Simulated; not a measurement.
# CaB6, a composed functional: a self-consistent calculation at fixed positions

Program: an electronic-structure code (development build), plane waves with its own PAW datasets. The cell is a known structure type with other elements put in, at an estimated volume. It was generated, and needn't be a real material.

## Input

Lengths are in Å, energies in eV and positions fractional. Keys for the starting density, mixing and convergence are left out.

```yaml
crystal:
  lattice:
    - [3.996219, 0.0, 0.0]
    - [0.0, 3.996219, 0.0]
    - [0.0, 0.0, 3.996219]
  atoms:
    - { symbol: Ca, position: [0.0, 0.0, 0.0] }
    - { symbol: B, position: [0.2043, 0.5, 0.5] }
    - { symbol: B, position: [0.5, 0.2043, 0.5] }
    - { symbol: B, position: [0.7957, 0.5, 0.5] }
    - { symbol: B, position: [0.5, 0.7957, 0.5] }
    - { symbol: B, position: [0.5, 0.5, 0.2043] }
    - { symbol: B, position: [0.5, 0.5, 0.7957] }
kpoints:
  mp_grid: { grid: [5, 5, 5], shift: [0.0, 0.0, 0.0] }
magnetization:
  spin_polarized: false
scf:
  occupations: { method: fermi_dirac }
  lower_state_search: "off"
hamiltonian:
  pseudopotentials: { kind: paw }
  xc: { exchange: { rpw86: 0.42, b88: 0.58 }, correlation: lyp }
basis:
  ecutwfc: 420
```

## Result

- Free energy: -2774.3972 eV per cell, -396.3425 eV per atom (its zero depends on the PAW datasets)
- Energy extrapolated to zero smearing: -2774.3909 eV per cell
- Valence electrons: 28
- k-points at the start of the run: 10
- Spin: not polarised

Electrons near each atom are the smooth valence density's integral over a sphere (radii in Å: Ca 1.40, B 1.15). The spheres may overlap, only waves up to 11 Å⁻¹ are summed, and the values aren't ionic charges.

| Atom | Electrons |
|---|---|
| Ca 1 | 8.45 |
| B 2 | 3.94 |
| B 3 | 3.94 |
| B 4 | 3.94 |
| B 5 | 3.94 |
| B 6 | 3.94 |
| B 7 | 3.94 |

Long-wave Fourier components of the smooth valence density, as its integral over the cell times exp(-iG·r), in electrons:

| h k l | d, Å | Re | Im |
|---|---|---|---|
| 0 0 1 | 3.996 | -0.13 | 0.00 |
| 0 1 0 | 3.996 | -0.13 | 0.00 |
| 1 0 0 | 3.996 | -0.13 | 0.00 |
| 0 1 1 | 2.826 | 6.48 | 0.00 |
| 0 1 -1 | 2.826 | 6.48 | 0.00 |
| 1 0 1 | 2.826 | 6.48 | 0.00 |
| 1 0 -1 | 2.826 | 6.48 | 0.00 |
| 1 1 0 | 2.826 | 6.48 | 0.00 |
| 1 -1 0 | 2.826 | 6.48 | 0.00 |
| 1 1 1 | 2.307 | 6.00 | 0.00 |
| 1 1 -1 | 2.307 | 6.00 | 0.00 |
| 1 -1 1 | 2.307 | 6.00 | 0.00 |
| 1 -1 -1 | 2.307 | 6.00 | 0.00 |
| 0 0 2 | 1.998 | 4.93 | 0.00 |

This state isn't known to be the ground state.
